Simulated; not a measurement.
# Pd4B4, PBEsol with spin-orbit coupling: a self-consistent calculation at fixed positions

Program: an electronic-structure code (development build), plane waves with its own PAW datasets. The cell is a known structure type with other elements put in, then strained and with its atoms displaced. It was generated, and needn't be a real material.

## Input

Lengths are in Å, energies in eV and positions fractional. Keys for the starting density, mixing and convergence are left out.

```yaml
crystal:
  lattice:
    - [5.461783, -0.027012, -0.078801]
    - [-0.02466, 5.047046, -0.063479]
    - [-0.043441, -0.038332, 3.009572]
  atoms:
    - { symbol: Pd, position: [0.185571, 0.983355, 0.241821], spin: 1, spin_axis: [-0.01443, -0.01273, 0.99981] }
    - { symbol: Pd, position: [0.798122, 0.9853, 0.756897], spin: 1, spin_axis: [-0.01443, -0.01273, 0.99981] }
    - { symbol: Pd, position: [0.700289, 0.489191, 0.786622], spin: 1, spin_axis: [-0.01443, -0.01273, 0.99981] }
    - { symbol: Pd, position: [0.31186, 0.51365, 0.254448], spin: 1, spin_axis: [-0.01443, -0.01273, 0.99981] }
    - { symbol: B, position: [0.566269, 0.187733, 0.235294] }
    - { symbol: B, position: [0.438464, 0.816098, 0.746296] }
    - { symbol: B, position: [0.064928, 0.328146, 0.77601] }
    - { symbol: B, position: [0.923239, 0.707461, 0.253211] }
kpoints:
  mp_grid: { grid: [4, 4, 6], shift: [0.5, 0.0, 0.0] }
magnetization:
  noncollinear: true
  spin_orbit: true
scf:
  occupations: { method: fermi_dirac }
hamiltonian:
  pseudopotentials: { kind: paw_fr }
  xc: pbesol
basis:
  ecutwfc: 420
```

## Result

- Free energy: -28243.2332 eV per cell, -3530.4041 eV per atom (its zero depends on the PAW datasets)
- Energy extrapolated to zero smearing: -28243.1828 eV per cell
- Valence electrons: 84
- k-points at the start of the run: 96
- Spin: spinor wavefunctions, with every site's spin moment under 0.01 μB

Electrons near each atom are the smooth valence density's integral over a sphere (radii in Å: Pd 1.40, B 1.15). The spheres may overlap, only waves up to 11 Å⁻¹ are summed, and the values aren't ionic charges.

| Atom | Electrons |
|---|---|
| Pd 1 | 17.98 |
| Pd 2 | 18.06 |
| Pd 3 | 18.00 |
| Pd 4 | 17.95 |
| B 5 | 2.83 |
| B 6 | 2.93 |
| B 7 | 2.76 |
| B 8 | 3.07 |

Long-wave Fourier components of the smooth valence density, as its integral over the cell times exp(-iG·r), in electrons:

| h k l | d, Å | Re | Im |
|---|---|---|---|
| 1 0 0 | 5.460 | 0.00 | 1.16 |
| 0 1 0 | 5.046 | 0.06 | 3.45 |
| 1 -1 0 | 3.725 | 14.0 | -0.62 |
| 1 1 0 | 3.687 | 17.7 | 1.08 |
| 0 0 1 | 3.008 | 3.73 | -0.32 |
| 2 0 0 | 2.730 | -29.5 | -0.33 |
| 1 0 -1 | 2.667 | 36.9 | 2.66 |
| 0 1 -1 | 2.613 | -2.83 | -0.46 |
| 1 0 1 | 2.603 | -36.5 | 2.20 |
| 0 1 1 | 2.555 | 0.52 | -0.25 |
| 0 2 0 | 2.523 | 36.2 | 3.93 |
| 2 -1 0 | 2.412 | 3.10 | -1.00 |
| 2 1 0 | 2.391 | -2.62 | -3.87 |
| 1 1 -1 | 2.376 | -1.26 | 1.40 |

This state isn't known to be the ground state.
